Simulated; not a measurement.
# BaTiO3, PBE0: a self-consistent calculation at fixed positions

Program: an electronic-structure code (development build), plane waves with its own PAW datasets. The cell matches entry 9016152 of the Crystallography Open Database, at 0.981 times its volume per atom.

## Input

Lengths are in Å, energies in eV and positions fractional. Keys for the starting density, mixing and convergence are left out.

```yaml
crystal:
  lattice:
    - [3.978787, 0.0, 0.0]
    - [0.011318, 3.978767, 0.0]
    - [0.011318, 0.011288, 3.978757]
  atoms:
    - { symbol: Ba, position: [0.0, 0.0, 0.0] }
    - { symbol: Ti, position: [0.4845, 0.4845, 0.4845], spin: 1.0 }
    - { symbol: O, position: [0.5086, 0.5086, 0.0175] }
    - { symbol: O, position: [0.0175, 0.5086, 0.5086] }
    - { symbol: O, position: [0.5086, 0.0175, 0.5086] }
kpoints:
  mp_grid: { grid: [3, 3, 3], shift: [0, 0, 0] }
magnetization:
  spin_polarized: true
scf:
  occupations: { method: fermi_dirac, width: 0.0782 }
hamiltonian:
  pseudopotentials: { kind: paw }
  xc: pbe0
basis:
  ecutwfc: 420
```

## Result

The hybrid ran on the mesh above. Its free energy and density were then corrected to a 5×5×5 mesh, by adding the change that a PBE run showed between the two meshes.

- Free energy: -10162.9852 eV per cell, -2032.5970 eV per atom (its zero depends on the PAW datasets)
- Valence electrons: 40
- k-points at the start of the run: 6
- Spin: collinear, with every site's spin moment under 0.01 μB

Electrons near each atom are the smooth valence density's integral over a sphere (radii in Å: Ba 1.40, Ti 1.40, O 0.95). The spheres may overlap, only waves up to 11 Å⁻¹ are summed, and the values aren't ionic charges.

| Atom | Electrons |
|---|---|
| Ba 1 | 7.44 |
| Ti 2 | 11.96 |
| O 3 | 5.77 |
| O 4 | 5.77 |
| O 5 | 5.77 |

Long-wave Fourier components of the smooth valence density, as its integral over the cell times exp(-iG·r), in electrons:

| h k l | d, Å | Re | Im |
|---|---|---|---|
| 0 0 1 | 3.979 | -8.47 | -0.86 |
| 0 1 0 | 3.979 | -8.47 | -0.86 |
| 1 0 0 | 3.979 | -8.47 | -0.86 |
| 0 1 1 | 2.817 | 5.38 | 2.32 |
| 1 0 1 | 2.817 | 5.38 | 2.32 |
| 1 1 0 | 2.817 | 5.38 | 2.32 |
| 1 0 -1 | 2.809 | 5.39 | 0.00 |
| 1 -1 0 | 2.809 | 5.39 | 0.00 |
| 0 1 -1 | 2.809 | 5.39 | 0.00 |
| 1 1 1 | 2.304 | 7.09 | -4.05 |
| 1 1 -1 | 2.295 | 7.06 | -1.35 |
| 1 -1 1 | 2.295 | 7.06 | -1.35 |
| 1 -1 -1 | 2.295 | 7.06 | 1.35 |
| 0 0 2 | 1.989 | 14.5 | -0.44 |

This state isn't known to be the ground state. A hybrid can settle in a wrong state on a partly filled d or f shell, so these values are doubtful.
